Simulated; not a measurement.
# Ni, PBE: a self-consistent calculation at fixed positions

Program: an electronic-structure code (development build), plane waves with its own PAW datasets. The cell is a known structure type with other elements put in, then strained and with its atoms displaced. It was generated, and needn't be a real material.

## Input

Lengths are in Å, energies in eV and positions fractional. Keys for the starting density, mixing and convergence are left out.

```yaml
crystal:
  lattice:
    - [0.055636, 1.762916, 1.869495]
    - [1.761487, 0.030067, 1.895065]
    - [1.777855, 1.804853, 0.013699]
  atoms:
    - { symbol: Ni, position: [0.045933, 0.969832, 0.984237] }
kpoints:
  mp_grid: { grid: [9, 9, 8], shift: [0.0, 0.5, 0.5] }
magnetization:
  spin_polarized: false
scf:
  occupations: { method: fermi_dirac }
  lower_state_search: "off"
hamiltonian:
  pseudopotentials: { kind: paw }
  xc: pbe
basis:
  ecutwfc: 420
```

## Result

- Free energy: -5839.6702 eV per cell, -5839.6702 eV per atom (its zero depends on the PAW datasets)
- Energy extrapolated to zero smearing: -5839.6257 eV per cell
- Valence electrons: 18
- k-points at the start of the run: 324
- Spin: not polarised

Electrons near each atom are the smooth valence density's integral over a sphere (radii in Å: Ni 1.38). The spheres may overlap, only waves up to 11 Å⁻¹ are summed, and the values aren't ionic charges.

| Atom | Electrons |
|---|---|
| Ni 1 | 17.81 |

Long-wave Fourier components of the smooth valence density, as its integral over the cell times exp(-iG·r), in electrons:

| h k l | d, Å | Re | Im |
|---|---|---|---|
| 1 1 1 | 2.110 | 10.9 | 0.00 |
| 0 0 1 | 2.089 | 10.8 | 1.07 |
| 0 1 0 | 2.059 | 10.5 | 2.01 |
| 1 0 0 | 2.021 | 10.1 | -3.00 |
| 1 1 0 | 1.875 | 9.83 | -0.98 |
| 1 0 1 | 1.768 | 9.19 | -1.76 |
| 0 1 1 | 1.740 | 8.84 | 2.62 |
| 0 1 -1 | 1.291 | 6.33 | 0.57 |
| 1 2 1 | 1.290 | 6.23 | 1.20 |
| 2 1 1 | 1.282 | 6.03 | -1.79 |
| 1 1 2 | 1.266 | 6.13 | 0.61 |
| 1 0 -1 | 1.262 | 5.68 | -2.32 |
| 1 -1 0 | 1.216 | 5.11 | -2.65 |
| 2 2 1 | 1.126 | 4.97 | -0.49 |

This state isn't known to be the ground state.
